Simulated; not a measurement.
# BaMg4Si3, r2SCAN with spin-orbit coupling: a self-consistent calculation at fixed positions

Program: an electronic-structure code (development build), plane waves with its own PAW datasets. The cell is strained, with displaced atoms. It was generated, and needn't be a real material.

## Input

Lengths are in Å, energies in eV and positions fractional. Keys for the starting density, mixing and convergence are left out.

```yaml
crystal:
  lattice:
    - [4.563229, -0.02493, -0.090793]
    - [-0.02493, 4.556786, -0.027212]
    - [-0.169615, -0.050836, 8.681562]
  atoms:
    - { symbol: Ba, position: [0.981484, 0.987481, 0.988669] }
    - { symbol: Mg, position: [0.985608, 0.488707, 0.31881] }
    - { symbol: Mg, position: [0.494257, 0.027613, 0.304426] }
    - { symbol: Mg, position: [0.993685, 0.508715, 0.674839] }
    - { symbol: Mg, position: [0.509416, 0.014911, 0.685358] }
    - { symbol: Si, position: [0.010242, 0.995251, 0.500434] }
    - { symbol: Si, position: [0.494168, 0.504471, 0.136927] }
    - { symbol: Si, position: [0.527459, 0.508616, 0.855482] }
kpoints:
  mp_grid: { grid: [4, 4, 2], shift: [0.5, 0.0, 0.0] }
magnetization:
  noncollinear: true
  spin_orbit: true
scf:
  occupations: { method: fermi_dirac, width: 0.0111 }
hamiltonian:
  pseudopotentials: { kind: paw_fr }
  xc: r2scan
basis:
  ecutwfc: 500
```

## Result

- Free energy: -15575.3953 eV per cell, -1946.9244 eV per atom (its zero depends on the PAW datasets)
- Energy extrapolated to zero smearing: -15575.3952 eV per cell
- Valence electrons: 62
- k-points at the start of the run: 16
- Spin: spinor wavefunctions, with every site's spin moment under 0.01 μB

Electrons near each atom are the smooth valence density's integral over a sphere (radii in Å: Ba 1.40, Mg 1.40, Si 1.40). The spheres may overlap, only waves up to 11 Å⁻¹ are summed, and the values aren't ionic charges.

| Atom | Electrons |
|---|---|
| Ba 1 | 7.42 |
| Mg 2 | 8.94 |
| Mg 3 | 8.95 |
| Mg 4 | 8.97 |
| Mg 5 | 8.97 |
| Si 6 | 3.32 |
| Si 7 | 3.34 |
| Si 8 | 3.37 |

Long-wave Fourier components of the smooth valence density, as the integral over the cell of the density times exp(-iG·r), in electrons:

| h k l | d, Å | Re | Im |
|---|---|---|---|
| 0 0 1 | 8.676 | -5.60 | 0.34 |
| 1 0 0 | 4.560 | 3.53 | 2.15 |
| 0 1 0 | 4.556 | 3.41 | -1.60 |
| 0 0 2 | 4.338 | -15.2 | -0.43 |
| 1 0 -1 | 4.104 | 0.02 | -0.01 |
| 0 1 -1 | 4.054 | 3.21 | 0.90 |
| 0 1 1 | 4.014 | 0.05 | 1.59 |
| 1 0 1 | 3.973 | -1.32 | 0.79 |
| 1 -1 0 | 3.242 | -21.2 | -2.68 |
| 1 0 -2 | 3.207 | 7.65 | -1.30 |
| 1 1 0 | 3.205 | -21.3 | 1.43 |
| 0 1 -2 | 3.161 | 3.18 | 1.68 |
| 0 1 2 | 3.123 | 4.89 | 2.02 |
| 1 0 2 | 3.083 | 6.85 | 0.42 |

This state isn't known to be the ground state.
